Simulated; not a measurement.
# K2NaBeF6, ωPBEh: a self-consistent calculation at fixed positions

Program: an electronic-structure code (development build), plane waves with its own PAW datasets. The cell is a known structure type with other elements put in, at an estimated volume. It was generated, and needn't be a real material.

## Input

Lengths are in Å, energies in eV and positions fractional. Keys for the starting density, mixing and convergence are left out.

```yaml
crystal:
  lattice:
    - [0.0, 4.034362, 4.034362]
    - [4.034362, 0.0, 4.034362]
    - [4.034362, 4.034362, 0.0]
  atoms:
    - { symbol: K, position: [0.25, 0.25, 0.25] }
    - { symbol: K, position: [0.75, 0.75, 0.75] }
    - { symbol: Na, position: [0.5, 0.5, 0.5] }
    - { symbol: Be, position: [0.0, 0.0, 0.0] }
    - { symbol: F, position: [0.7775, 0.2225, 0.2225] }
    - { symbol: F, position: [0.2225, 0.7775, 0.2225] }
    - { symbol: F, position: [0.2225, 0.7775, 0.7775] }
    - { symbol: F, position: [0.7775, 0.2225, 0.7775] }
    - { symbol: F, position: [0.2225, 0.2225, 0.7775] }
    - { symbol: F, position: [0.7775, 0.7775, 0.2225] }
kpoints:
  mp_grid: { grid: [2, 2, 2], shift: [0, 0, 0] }
magnetization:
  spin_polarized: false
scf:
  occupations: { method: fermi_dirac }
hamiltonian:
  pseudopotentials: { kind: paw }
  xc: wpbeh
basis:
  ecutwfc: 420
```

## Result

The hybrid ran on the mesh above. Its free energy and density were then corrected to a 4×4×4 mesh, by adding the change that a PBE run showed between the two meshes.

- Free energy: -9518.2688 eV per cell, -951.8269 eV per atom (its zero depends on the PAW datasets)
- Valence electrons: 71
- k-points at the start of the run: 3
- Spin: not polarised

Electrons near each atom are the smooth valence density's integral over a sphere (radii in Å: K 1.40, Na 1.40, Be 1.31, F 0.96). The spheres may overlap, only waves up to 11 Å⁻¹ are summed, and the values aren't ionic charges.

| Atom | Electrons |
|---|---|
| K 1 | 7.83 |
| K 2 | 7.83 |
| Na 3 | 8.54 |
| Be 4 | 3.19 |
| F 5 | 6.69 |
| F 6 | 6.69 |
| F 7 | 6.69 |
| F 8 | 6.69 |
| F 9 | 6.69 |
| F 10 | 6.69 |

Long-wave Fourier components of the smooth valence density, as its integral over the cell times exp(-iG·r), in electrons:

| h k l | d, Å | Re | Im |
|---|---|---|---|
| 0 0 1 | 4.659 | -0.08 | 0.00 |
| 0 1 0 | 4.659 | -0.08 | 0.00 |
| 1 0 0 | 4.659 | -0.08 | 0.00 |
| 1 1 1 | 4.659 | -0.08 | 0.00 |
| 0 1 1 | 4.034 | 8.75 | 0.00 |
| 1 0 1 | 4.034 | 8.75 | 0.00 |
| 1 1 0 | 4.034 | 8.75 | 0.00 |
| 0 1 -1 | 2.853 | 7.06 | 0.00 |
| 1 0 -1 | 2.853 | 7.06 | 0.00 |
| 1 1 2 | 2.853 | 7.06 | 0.00 |
| 1 2 1 | 2.853 | 7.06 | 0.00 |
| 1 -1 0 | 2.853 | 7.06 | 0.00 |
| 2 1 1 | 2.853 | 7.06 | 0.00 |
| 0 1 2 | 2.433 | -7.35 | 0.00 |

This state isn't known to be the ground state.
